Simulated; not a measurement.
# NiEr3La, a composed functional: a self-consistent calculation at fixed positions

Program: an electronic-structure code (development build), plane waves with its own PAW datasets. The cell is a known structure type with other elements put in, at an estimated volume. It was generated, and needn't be a real material.

## Input

Lengths are in Å, energies in eV and positions fractional. Keys for the starting density, mixing and convergence are left out.

```yaml
crystal:
  lattice:
    - [4.65030919, 0.0, 0.0]
    - [0.0, 4.65030919, 0.0]
    - [0.0, 0.0, 4.65030919]
  atoms:
    - { symbol: Ni, position: [0.5, 0.5, 0.5], spin: 2.0 }
    - { symbol: Er, position: [0.5, 0.5, 0.0], spin: 3.0 }
    - { symbol: Er, position: [0.0, 0.5, 0.5], spin: 3.0 }
    - { symbol: Er, position: [0.5, 0.0, 0.5], spin: 3.0 }
    - { symbol: La, position: [0.0, 0.0, 0.0] }
kpoints:
  mp_grid: { grid: [2, 2, 2], shift: [0, 0, 0] }
magnetization:
  spin_polarized: true
scf:
  occupations: { method: gaussian, width: 0.2927 }
hamiltonian:
  pseudopotentials: { kind: paw }
  xc:
    exchange: pbe
    correlation: pbe
    exx: { coeff: 0.444, omega: 0.144 }
basis:
  ecutwfc: 420
```

## Result

The hybrid ran on the mesh above. Its free energy and density were then corrected to a 4×4×4 mesh, by adding the change that a PBE run showed between the two meshes.

- Free energy: -48353.7953 eV per cell, -9670.7591 eV per atom (its zero depends on the PAW datasets)
- Valence electrons: 95
- Spin: collinear
- Total spin moment of the cell: about 9.3 μB

Electrons near each atom are the smooth valence density's integral over a sphere (radii in Å: Ni 1.38, Er 1.40, La 1.40). The spheres may overlap, only waves up to 11 Å⁻¹ are summed, and the values aren't ionic charges. The spin moments are the program's own, from other spheres that don't overlap.

| Atom | Electrons | Spin moment, μB |
|---|---|---|
| Ni 1 | 18.98 | 0.00 |
| Er 2 | 20.25 | 3.00 |
| Er 3 | 20.25 | 3.00 |
| Er 4 | 20.25 | 3.00 |
| La 5 | 8.48 | -0.04 |

Long-wave Fourier components of the smooth valence density, as its integral over the cell times exp(-iG·r), in electrons:

| h k l | d, Å | Re | Im |
|---|---|---|---|
| 0 0 1 | 4.650 | -27.0 | 0.00 |
| 0 1 0 | 4.650 | -27.0 | 0.00 |
| 1 0 0 | 4.650 | -27.0 | 0.00 |
| 0 1 1 | 3.288 | 3.75 | 0.00 |
| 0 1 -1 | 3.288 | 3.74 | 0.00 |
| 1 0 1 | 3.288 | 3.74 | 0.00 |
| 1 0 -1 | 3.288 | 3.75 | 0.00 |
| 1 1 0 | 3.288 | 3.74 | 0.00 |
| 1 -1 0 | 3.288 | 3.75 | 0.00 |
| 1 1 1 | 2.685 | 29.9 | 0.00 |
| 1 1 -1 | 2.685 | 29.9 | 0.00 |
| 1 -1 1 | 2.685 | 29.9 | 0.00 |
| 1 -1 -1 | 2.685 | 29.9 | 0.00 |
| 0 0 2 | 2.325 | 49.2 | 0.00 |

This state isn't known to be the ground state. An open f shell has many self-consistent states, and a run often ends in a higher one.
